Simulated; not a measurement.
# Ba2Ir2In8, a composed functional: a self-consistent calculation at fixed positions

Program: an electronic-structure code (development build), plane waves with its own PAW datasets. The cell matches entry 4305632 of the Crystallography Open Database, at 1.010 times its volume per atom.

## Input

Lengths are in Å, energies in eV and positions fractional. Keys for the starting density, mixing and convergence are left out.

```yaml
crystal:
  lattice:
    - [8.67130316, 0.0, 0.0]
    - [0.0, 4.41070521, 0.0]
    - [0.0, 0.0, 7.9332089]
  atoms:
    - { symbol: Ba, position: [0.25, 0.0, 0.60801] }
    - { symbol: Ba, position: [0.75, 0.0, 0.39199] }
    - { symbol: Ir, position: [0.25, 0.0, 0.18371] }
    - { symbol: Ir, position: [0.75, 0.0, 0.81629] }
    - { symbol: In, position: [0.06853, 0.5, 0.2991] }
    - { symbol: In, position: [0.43147, 0.5, 0.2991] }
    - { symbol: In, position: [0.56853, 0.5, 0.7009] }
    - { symbol: In, position: [0.93147, 0.5, 0.7009] }
    - { symbol: In, position: [0.25, 0.5, 0.94534] }
    - { symbol: In, position: [0.75, 0.5, 0.05466] }
    - { symbol: In, position: [0.0, 0.0, 0.0] }
    - { symbol: In, position: [0.5, 0.0, 0.0] }
kpoints:
  mp_grid: { grid: [2, 4, 3], shift: [0.0, 0.0, 0.0] }
magnetization:
  spin_polarized: false
scf:
  occupations: { method: fermi_dirac }
  lower_state_search: "off"
hamiltonian:
  pseudopotentials: { kind: paw }
  xc: { exchange: { b88: 0.62, pbe: 0.38 }, correlation: pbe }
basis:
  ecutwfc: 420
```

## Result

- Free energy: -80731.5573 eV per cell, -6727.6298 eV per atom (its zero depends on the PAW datasets)
- Energy extrapolated to zero smearing: -80731.4540 eV per cell
- Valence electrons: 158
- k-points at the start of the run: 12
- Spin: not polarised

Electrons near each atom are the smooth valence density's integral over a sphere (radii in Å: Ba 1.40, Ir 1.40, In 1.40). The spheres may overlap, only waves up to 11 Å⁻¹ are summed, and the values aren't ionic charges.

| Atom | Electrons |
|---|---|
| Ba 1 | 7.41 |
| Ba 2 | 7.41 |
| Ir 3 | 15.98 |
| Ir 4 | 15.98 |
| In 5 | 11.48 |
| In 6 | 11.48 |
| In 7 | 11.48 |
| In 8 | 11.48 |
| In 9 | 11.51 |
| In 10 | 11.51 |
| In 11 | 11.61 |
| In 12 | 11.61 |

Long-wave Fourier components of the smooth valence density, as its integral over the cell times exp(-iG·r), in electrons:

| h k l | d, Å | Re | Im |
|---|---|---|---|
| 0 0 1 | 7.933 | 31.3 | 0.00 |
| 1 0 1 | 5.853 | -28.0 | 0.00 |
| 1 0 -1 | 5.853 | 28.0 | 0.00 |
| 0 1 0 | 4.411 | -1.41 | 0.00 |
| 2 0 0 | 4.336 | -12.2 | 0.00 |
| 0 0 2 | 3.967 | -12.2 | 0.00 |
| 0 1 1 | 3.855 | 14.3 | 0.00 |
| 0 1 -1 | 3.855 | 14.3 | 0.00 |
| 2 0 1 | 3.804 | -8.39 | 0.00 |
| 2 0 -1 | 3.804 | -8.39 | 0.00 |
| 1 0 2 | 3.607 | -6.56 | 0.00 |
| 1 0 -2 | 3.607 | 6.56 | 0.00 |
| 1 1 1 | 3.522 | -7.81 | 0.00 |
| 1 1 -1 | 3.522 | 7.81 | 0.00 |

This state isn't known to be the ground state.
